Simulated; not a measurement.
# Cu2Ce, PBE: a self-consistent calculation at fixed positions

Program: an electronic-structure code (development build), plane waves with its own PAW datasets. The cell is disordered. It was generated, and needn't be a real material.

## Input

Lengths are in Å, energies in eV and positions fractional. Keys for the starting density, mixing and convergence are left out.

```yaml
crystal:
  lattice:
    - [4.856583, -0.457551, -0.282016]
    - [-0.042926, 3.721429, 0.567859]
    - [0.590059, 0.741412, 3.895612]
  atoms:
    - { symbol: Cu, position: [0.387526, 0.816864, 0.065299] }
    - { symbol: Cu, position: [0.0824, 0.667587, 0.680624] }
    - { symbol: Ce, position: [0.734961, 0.242224, 0.372966] }
kpoints:
  mp_grid: { grid: [4, 5, 5], shift: [0.5, 0.0, 0.0] }
magnetization:
  spin_polarized: false
scf:
  occupations: { method: fermi_dirac }
  lower_state_search: "off"
hamiltonian:
  pseudopotentials: { kind: paw }
  xc: pbe
basis:
  ecutwfc: 420
```

## Result

- Free energy: -19825.1127 eV per cell, -6608.3709 eV per atom (its zero depends on the PAW datasets)
- Energy extrapolated to zero smearing: -19824.9782 eV per cell
- Valence electrons: 50
- k-points at the start of the run: 50
- Spin: not polarised

Electrons near each atom are the smooth valence density's integral over a sphere (radii in Å: Cu 1.40, Ce 1.40). The spheres may overlap, only waves up to 11 Å⁻¹ are summed, and the values aren't ionic charges.

| Atom | Electrons |
|---|---|
| Cu 1 | 18.46 |
| Cu 2 | 18.46 |
| Ce 3 | 9.28 |

Long-wave Fourier components of the smooth valence density, as the integral over the cell of the density times exp(-iG·r), in electrons:

| h k l | d, Å | Re | Im |
|---|---|---|---|
| 1 0 0 | 4.822 | 1.09 | -11.5 |
| 0 0 1 | 3.762 | 3.53 | 3.62 |
| 0 1 0 | 3.519 | -1.08 | 22.0 |
| 0 1 1 | 3.159 | -1.31 | 1.16 |
| 1 0 1 | 3.150 | -9.25 | 7.45 |
| 1 -1 0 | 3.062 | -30.5 | -1.39 |
| 1 0 -1 | 2.811 | -20.3 | -23.9 |
| 1 -1 -1 | 2.682 | -12.4 | 11.6 |
| 1 1 0 | 2.665 | 7.38 | 1.07 |
| 1 1 1 | 2.605 | -16.0 | -22.0 |
| 2 0 0 | 2.411 | 5.84 | 1.12 |
| 0 1 -1 | 2.222 | 13.9 | 15.0 |
| 1 -1 1 | 2.153 | 3.46 | 3.89 |
| 2 0 1 | 2.147 | 14.3 | 21.6 |

This state isn't known to be the ground state. Spin polarisation was switched off, and a magnetic state may lie much lower.
